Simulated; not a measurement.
# Te4AuI2, a composed functional: a self-consistent calculation at fixed positions

Program: an electronic-structure code (development build), plane waves with its own PAW datasets. The cell is a crystal's, with a point defect. It was generated, and needn't be a real material.

## Input

Lengths are in Å, energies in eV and positions fractional. Keys for the starting density, mixing and convergence are left out.

```yaml
crystal:
  lattice:
    - [4.074873, 0.008147, -0.006871]
    - [0.025268, 12.615317, -0.00312]
    - [-0.008032, -0.001176, 4.769577]
  atoms:
    - { symbol: Te, position: [0.517871, 0.088369, 0.181268] }
    - { symbol: Te, position: [0.509767, 0.426227, 0.199614] }
    - { symbol: Te, position: [0.497415, 0.91309, 0.781957] }
    - { symbol: Te, position: [0.474416, 0.566067, 0.810295] }
    - { symbol: Au, position: [0.993226, 0.503366, 0.503599] }
    - { symbol: I, position: [0.979078, 0.241142, 0.702928] }
    - { symbol: I, position: [0.990019, 0.750019, 0.271313] }
kpoints:
  mp_grid: { grid: [3, 1, 3], shift: [0, 0, 0] }
magnetization:
  spin_polarized: false
scf:
  occupations: { method: fermi_dirac }
hamiltonian:
  pseudopotentials: { kind: paw }
  xc: { preset: r2scan0, exx: 0.318 }
total_charge: -1
basis:
  ecutwfc: 500
```

## Result

The hybrid ran on the mesh above. Its free energy and density were then corrected to a 5×2×4 mesh, by adding the change that an r2SCAN run showed between the two meshes.

- Free energy: -56186.0545 eV per cell, -8026.5792 eV per atom (its zero depends on the PAW datasets)
- Valence electrons: 118
- k-points at the start of the run: 5
- Spin: not polarised

Electrons near each atom are the smooth valence density's integral over a sphere (radii in Å: Te 1.40, Au 1.40, I 1.40). The spheres may overlap, only waves up to 11 Å⁻¹ are summed, and the values aren't ionic charges.

| Atom | Electrons |
|---|---|
| Te 1 | 13.86 |
| Te 2 | 14.20 |
| Te 3 | 13.86 |
| Te 4 | 14.23 |
| Au 5 | 18.06 |
| I 6 | 15.12 |
| I 7 | 15.12 |

Long-wave Fourier components of the smooth valence density, as its integral over the cell times exp(-iG·r), in electrons:

| h k l | d, Å | Re | Im |
|---|---|---|---|
| 0 1 0 | 12.615 | -19.0 | -0.37 |
| 0 2 0 | 6.308 | 17.1 | -1.62 |
| 0 0 1 | 4.770 | -4.94 | 0.52 |
| 0 1 -1 | 4.462 | 9.72 | -0.69 |
| 0 1 1 | 4.461 | 17.8 | 1.63 |
| 0 3 0 | 4.205 | -24.4 | 0.34 |
| 1 0 0 | 4.075 | -6.37 | 3.02 |
| 1 1 0 | 3.882 | -9.60 | 2.41 |
| 1 -1 0 | 3.873 | -14.7 | 0.45 |
| 0 2 -1 | 3.805 | 0.54 | -3.46 |
| 0 2 1 | 3.804 | -2.32 | 0.48 |
| 1 2 0 | 3.429 | -32.2 | -4.38 |
| 1 -2 0 | 3.417 | -31.4 | 0.58 |
| 0 3 -1 | 3.155 | 67.0 | -1.09 |

This state isn't known to be the ground state.
